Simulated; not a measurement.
# H4Cu2Hg, a composed functional: a self-consistent calculation at fixed positions

Program: an electronic-structure code (development build), plane waves with its own PAW datasets. The cell is a crystal's, with a point defect. It was generated, and needn't be a real material.

## Input

Lengths are in Å, energies in eV and positions fractional. Keys for the starting density, mixing and convergence are left out.

```yaml
crystal:
  lattice:
    - [0.080679, 4.008832, 0.046679]
    - [4.266407, 0.080679, -0.102083]
    - [2.27612, 1.99785, -4.251024]
  atoms:
    - { symbol: H, position: [0.387816, 0.382085, 0.761193] }
    - { symbol: H, position: [0.587541, 0.12516, 0.266605] }
    - { symbol: H, position: [0.864545, 0.867719, 0.730669] }
    - { symbol: Cu, position: [0.126171, 0.558571, 0.32376] }
    - { symbol: H, position: [0.73658, 0.258767, 0.500388] }
    - { symbol: Cu, position: [0.254454, 0.768723, 0.501506] }
    - { symbol: Hg, position: [0.961406, 0.011655, 0.021455] }
kpoints:
  mp_grid: { grid: [5, 5, 4], shift: [0.0, 0.5, 0.5] }
magnetization:
  spin_polarized: false
scf:
  occupations: { method: methfessel_paxton, width: 0.1275 }
  lower_state_search: "off"
hamiltonian:
  pseudopotentials: { kind: paw }
  xc: { exchange: { rpbe: 0.19, slater: 0.81 }, correlation: pbe }
basis:
  ecutwfc: 420
```

## Result

- Free energy: -26645.6508 eV per cell, -3806.5215 eV per atom (its zero depends on the PAW datasets)
- Energy extrapolated to zero smearing: -26645.6506 eV per cell
- Valence electrons: 62
- k-points at the start of the run: 50
- Spin: not polarised

Electrons near each atom are the smooth valence density's integral over a sphere (radii in Å: H 0.66, Cu 1.40, Hg 1.40). The spheres may overlap, only waves up to 11 Å⁻¹ are summed, and the values aren't ionic charges.

| Atom | Electrons |
|---|---|
| H 1 | 0.55 |
| H 2 | 0.62 |
| H 3 | 0.55 |
| Cu 4 | 20.21 |
| H 5 | 0.51 |
| Cu 6 | 19.95 |
| Hg 7 | 18.90 |

Long-wave Fourier components of the smooth valence density, as its integral over the cell times exp(-iG·r), in electrons:

| h k l | d, Å | Re | Im |
|---|---|---|---|
| 0 0 1 | 4.219 | -9.27 | -15.8 |
| 0 1 1 | 3.880 | 23.7 | -8.07 |
| 0 1 0 | 3.730 | 1.99 | 19.2 |
| 1 0 0 | 3.653 | 23.8 | -22.2 |
| 1 0 1 | 3.585 | 0.15 | 11.9 |
| 1 1 1 | 2.978 | 11.3 | 1.89 |
| 1 -1 0 | 2.862 | -15.7 | 7.95 |
| 1 1 2 | 2.452 | 17.1 | -16.0 |
| 1 -1 -1 | 2.425 | 23.1 | -8.80 |
| 1 1 0 | 2.415 | 17.8 | 13.1 |
| 0 1 2 | 2.402 | 14.4 | -3.25 |
| 1 0 -1 | 2.328 | 12.9 | 27.2 |
| 1 -1 1 | 2.315 | 32.0 | 12.1 |
| 0 1 -1 | 2.296 | 9.48 | -23.5 |

This state isn't known to be the ground state.
